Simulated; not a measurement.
# PtF6Zn, r2SCAN: a self-consistent calculation at fixed positions

Program: an electronic-structure code (development build), plane waves with its own PAW datasets. The cell is strained, with displaced atoms. It was generated, and needn't be a real material.

## Input

Lengths are in Å, energies in eV and positions fractional. Keys for the starting density, mixing and convergence are left out.

```yaml
crystal:
  lattice:
    - [2.599892, 4.442925, 0.014575]
    - [-2.561335, 4.420664, 0.032538]
    - [-0.029469, -2.929368, 4.717542]
  atoms:
    - { symbol: Pt, position: [0.980009, 0.016677, 0.005535] }
    - { symbol: F, position: [0.188504, 0.669429, 0.742572] }
    - { symbol: F, position: [0.856297, 0.271497, 0.746614] }
    - { symbol: F, position: [0.670425, 0.838923, 0.761268] }
    - { symbol: F, position: [0.76908, 0.367478, 0.250008] }
    - { symbol: F, position: [0.119072, 0.773323, 0.242984] }
    - { symbol: F, position: [0.34607, 0.143134, 0.226851] }
    - { symbol: Zn, position: [0.472972, 0.518765, 0.492076] }
kpoints:
  mp_grid: { grid: [4, 4, 4], shift: [0.0, 0.0, 0.0] }
magnetization:
  spin_polarized: false
scf:
  occupations: { method: gaussian, width: 0.0936 }
  lower_state_search: "off"
hamiltonian:
  pseudopotentials: { kind: paw }
  xc: r2scan
basis:
  ecutwfc: 500
```

## Result

- Free energy: -20718.5847 eV per cell, -2589.8231 eV per atom (its zero depends on the PAW datasets)
- Energy extrapolated to zero smearing: -20718.5847 eV per cell
- Valence electrons: 72
- k-points at the start of the run: 36
- Spin: not polarised

Electrons near each atom are the smooth valence density's integral over a sphere (radii in Å: Pt 1.40, F 0.96, Zn 1.40). The spheres may overlap, only waves up to 11 Å⁻¹ are summed, and the values aren't ionic charges.

| Atom | Electrons |
|---|---|
| Pt 1 | 17.71 |
| F 2 | 6.77 |
| F 3 | 6.71 |
| F 4 | 6.79 |
| F 5 | 6.79 |
| F 6 | 6.79 |
| F 7 | 6.74 |
| Zn 8 | 11.37 |

Long-wave Fourier components of the smooth valence density, as the integral over the cell of the density times exp(-iG·r), in electrons:

| h k l | d, Å | Re | Im |
|---|---|---|---|
| 0 0 1 | 4.733 | 5.36 | -0.88 |
| 1 0 0 | 4.269 | 8.80 | 1.48 |
| 0 1 0 | 4.254 | 3.77 | 0.94 |
| 1 1 -1 | 4.218 | 4.26 | 1.43 |
| 1 0 -1 | 3.788 | 28.1 | 1.33 |
| 1 1 0 | 3.777 | 26.2 | 0.23 |
| 0 1 -1 | 3.747 | 29.8 | -1.49 |
| 0 1 1 | 2.789 | 12.0 | -3.01 |
| 1 0 1 | 2.780 | 10.5 | 3.51 |
| 1 1 -2 | 2.756 | 13.1 | 1.01 |
| 1 -1 0 | 2.580 | 4.02 | -0.03 |
| 2 1 -1 | 2.574 | 4.88 | 3.07 |
| 1 2 -1 | 2.554 | 2.09 | 0.11 |
| 1 1 1 | 2.403 | -1.49 | -1.47 |

This state isn't known to be the ground state.
